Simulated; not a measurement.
# F6AuY3, r2SCAN: a self-consistent calculation at fixed positions

Program: an electronic-structure code (development build), plane waves with its own PAW datasets. The cell is a known structure type with other elements put in, at an estimated volume. It was generated, and needn't be a real material.

## Input

Lengths are in Å, energies in eV and positions fractional. Keys for the starting density, mixing and convergence are left out.

```yaml
crystal:
  lattice:
    - [3.76511, 0.0, 0.0]
    - [-0.106986, 5.738645, 0.0]
    - [-1.615583, -0.094466, 7.059591]
  atoms:
    - { symbol: F, position: [0.13, 0.797, 0.793] }
    - { symbol: F, position: [0.87, 0.203, 0.207] }
    - { symbol: Au, position: [0.0, 0.0, 0.0] }
    - { symbol: "Y", position: [0.0, 0.0, 0.5] }
    - { symbol: F, position: [0.162, 0.303, 0.885] }
    - { symbol: F, position: [0.838, 0.697, 0.115] }
    - { symbol: "Y", position: [0.39013, 0.47242, 0.23472] }
    - { symbol: "Y", position: [0.60987, 0.52758, 0.76528] }
    - { symbol: F, position: [0.484, 0.741, 0.4778] }
    - { symbol: F, position: [0.516, 0.259, 0.5222] }
kpoints:
  mp_grid: { grid: [5, 3, 3], shift: [0.0, 0.5, 0.5] }
magnetization:
  spin_polarized: false
scf:
  occupations: { method: methfessel_paxton, width: 0.05 }
  lower_state_search: "off"
hamiltonian:
  pseudopotentials: { kind: paw }
  xc: r2scan
basis:
  ecutwfc: 500
```

## Result

- Free energy: -29608.1933 eV per cell, -2960.8193 eV per atom (its zero depends on the PAW datasets)
- Energy extrapolated to zero smearing: -29608.1927 eV per cell
- Valence electrons: 94
- k-points at the start of the run: 23
- Spin: not polarised

Electrons near each atom are the smooth valence density's integral over a sphere (radii in Å: F 0.96, Au 1.40, Y 1.40). The spheres may overlap, only waves up to 11 Å⁻¹ are summed, and the values aren't ionic charges.

| Atom | Electrons |
|---|---|
| F 1 | 6.80 |
| F 2 | 6.80 |
| Au 3 | 18.20 |
| Y 4 | 8.78 |
| F 5 | 6.77 |
| F 6 | 6.77 |
| Y 7 | 8.78 |
| Y 8 | 8.78 |
| F 9 | 6.78 |
| F 10 | 6.78 |

Long-wave Fourier components of the smooth valence density, as its integral over the cell times exp(-iG·r), in electrons:

| h k l | d, Å | Re | Im |
|---|---|---|---|
| 0 0 1 | 7.060 | 10.1 | 0.00 |
| 0 1 0 | 5.738 | 7.05 | 0.00 |
| 0 1 -1 | 4.482 | 9.75 | 0.00 |
| 0 1 1 | 4.424 | 0.79 | 0.00 |
| 1 0 0 | 3.669 | 12.9 | 0.00 |
| 1 0 -1 | 3.602 | 17.7 | 0.00 |
| 0 0 2 | 3.530 | 10.1 | 0.00 |
| 1 -1 0 | 3.122 | 27.8 | 0.00 |
| 1 -1 -1 | 3.070 | 1.69 | 0.00 |
| 1 1 0 | 3.062 | 24.8 | 0.00 |
| 1 1 -1 | 3.031 | -2.99 | 0.00 |
| 0 1 -2 | 3.025 | 22.0 | 0.00 |
| 1 0 1 | 2.994 | 29.6 | 0.00 |
| 0 1 2 | 2.989 | 24.8 | 0.00 |

This state isn't known to be the ground state.
